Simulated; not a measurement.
# Cs2CdGeTe4, a composed functional: a self-consistent calculation at fixed positions

Program: an electronic-structure code (development build), plane waves with its own PAW datasets. The cell is a known structure type with other elements put in, then strained and with its atoms displaced. It was generated, and needn't be a real material.

## Input

Lengths are in Å, energies in eV and positions fractional. Keys for the starting density, mixing and convergence are left out.

```yaml
crystal:
  lattice:
    - [-4.461385, 4.353498, 4.173837]
    - [4.232563, -4.119222, 3.625351]
    - [4.511591, 4.169429, -3.896364]
  atoms:
    - { symbol: Cs, position: [0.516514, 0.053576, 0.537953] }
    - { symbol: Cs, position: [0.019638, 0.493418, 0.515589] }
    - { symbol: Cd, position: [0.517686, 0.514417, 0.017101] }
    - { symbol: Ge, position: [0.983904, 0.002896, 0.998418] }
    - { symbol: Te, position: [0.96178, 0.955312, 0.40276] }
    - { symbol: Te, position: [0.058766, 0.405407, 0.984654] }
    - { symbol: Te, position: [0.632318, 0.615169, 0.652267] }
    - { symbol: Te, position: [0.362661, 0.025371, 0.948917] }
kpoints:
  mp_grid: { grid: [3, 3, 3], shift: [0.0, 0.0, 0.5] }
magnetization:
  spin_polarized: false
scf:
  occupations: { method: gaussian, width: 0.0208 }
  lower_state_search: "off"
hamiltonian:
  pseudopotentials: { kind: paw }
  xc: { exchange: { pbe: 0.23, b88: 0.77 }, correlation: pbesol }
basis:
  ecutwfc: 420
```

## Result

- Free energy: -52013.7718 eV per cell, -6501.7215 eV per atom (its zero depends on the PAW datasets)
- Energy extrapolated to zero smearing: -52013.7718 eV per cell
- Valence electrons: 116
- k-points at the start of the run: 14
- Spin: not polarised

Electrons near each atom are the smooth valence density's integral over a sphere (radii in Å: Cs 1.40, Cd 1.40, Ge 1.40, Te 1.40). The spheres may overlap, only waves up to 11 Å⁻¹ are summed, and the values aren't ionic charges.

| Atom | Electrons |
|---|---|
| Cs 1 | 6.74 |
| Cs 2 | 6.74 |
| Cd 3 | 18.56 |
| Ge 4 | 12.66 |
| Te 5 | 14.05 |
| Te 6 | 14.13 |
| Te 7 | 14.13 |
| Te 8 | 14.09 |

Long-wave Fourier components of the smooth valence density, as its integral over the cell times exp(-iG·r), in electrons:

| h k l | d, Å | Re | Im |
|---|---|---|---|
| 0 0 1 | 6.139 | 24.7 | 9.48 |
| 1 -1 0 | 6.051 | 29.6 | -1.82 |
| 1 0 -1 | 5.991 | -4.20 | -4.33 |
| 1 0 0 | 5.930 | 2.65 | 1.12 |
| 0 1 0 | 5.639 | -0.58 | 2.00 |
| 0 1 -1 | 5.568 | -4.90 | -4.34 |
| 1 -1 -1 | 4.366 | 4.27 | 5.60 |
| 1 -1 1 | 4.255 | 10.6 | -0.46 |
| 1 1 -1 | 3.888 | -7.70 | 0.22 |
| 2 -1 -1 | 3.579 | -4.92 | 26.4 |
| 2 -1 0 | 3.534 | -6.09 | 37.2 |
| 1 0 -2 | 3.528 | -4.53 | -28.3 |
| 1 0 1 | 3.490 | -7.30 | -27.2 |
| 0 1 1 | 3.456 | -8.88 | -19.1 |

This state isn't known to be the ground state.
